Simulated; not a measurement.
# Ba2Cd2Sb2F2, a composed functional: a self-consistent calculation at fixed positions

Program: an electronic-structure code (development build), plane waves with its own PAW datasets. The cell matches entry 7026685 of the Crystallography Open Database, at 0.986 times its volume per atom.

## Input

Lengths are in Å, energies in eV and positions fractional. Keys for the starting density, mixing and convergence are left out.

```yaml
crystal:
  lattice:
    - [4.55820167, 0.0, 0.0]
    - [0.0, 4.55820167, 0.0]
    - [0.0, 0.0, 9.69533636]
  atoms:
    - { symbol: Ba, position: [0.25, 0.25, 0.35865] }
    - { symbol: Ba, position: [0.75, 0.75, 0.64135] }
    - { symbol: Cd, position: [0.25, 0.75, 0.0] }
    - { symbol: Cd, position: [0.75, 0.25, 0.0] }
    - { symbol: Sb, position: [0.25, 0.25, 0.81486] }
    - { symbol: Sb, position: [0.75, 0.75, 0.18514] }
    - { symbol: F, position: [0.25, 0.75, 0.5] }
    - { symbol: F, position: [0.75, 0.25, 0.5] }
kpoints:
  mp_grid: { grid: [3, 3, 1], shift: [0, 0, 0] }
magnetization:
  spin_polarized: false
scf:
  occupations: { method: gaussian, width: 0.0927 }
hamiltonian:
  pseudopotentials: { kind: paw }
  xc:
    exchange: pbe
    correlation: pbe
    exx: { coeff: 0.153, omega: 0.21 }
basis:
  ecutwfc: 420
```

## Result

The hybrid ran on the mesh above. Its free energy and density were then corrected to a 4×4×2 mesh, by adding the change that a PBE run showed between the two meshes.

- Free energy: -43018.4356 eV per cell, -5377.3045 eV per atom (its zero depends on the PAW datasets)
- Valence electrons: 104
- k-points at the start of the run: 3
- Spin: not polarised

Electrons near each atom are the smooth valence density's integral over a sphere (radii in Å: Ba 1.40, Cd 1.40, Sb 1.40, F 0.96). The spheres may overlap, only waves up to 11 Å⁻¹ are summed, and the values aren't ionic charges.

| Atom | Electrons |
|---|---|
| Ba 1 | 7.35 |
| Ba 2 | 7.35 |
| Cd 3 | 18.75 |
| Cd 4 | 18.75 |
| Sb 5 | 13.22 |
| Sb 6 | 13.22 |
| F 7 | 6.73 |
| F 8 | 6.73 |

Long-wave Fourier components of the smooth valence density, as its integral over the cell times exp(-iG·r), in electrons:

| h k l | d, Å | Re | Im |
|---|---|---|---|
| 0 0 1 | 9.695 | 24.6 | 0.00 |
| 0 0 2 | 4.848 | 27.6 | 0.00 |
| 0 1 1 | 4.125 | 12.2 | 0.00 |
| 0 1 -1 | 4.125 | -12.2 | 0.00 |
| 1 0 1 | 4.125 | 12.2 | 0.00 |
| 1 0 -1 | 4.125 | -12.2 | 0.00 |
| 0 1 2 | 3.321 | 22.0 | 0.00 |
| 0 1 -2 | 3.321 | -22.0 | 0.00 |
| 1 0 2 | 3.321 | 22.0 | 0.00 |
| 1 0 -2 | 3.321 | -22.0 | 0.00 |
| 0 0 3 | 3.232 | 5.85 | 0.00 |
| 1 1 0 | 3.223 | 13.1 | 0.00 |
| 1 -1 0 | 3.223 | -13.1 | 0.00 |
| 1 1 1 | 3.059 | 13.4 | 0.00 |

This state isn't known to be the ground state.
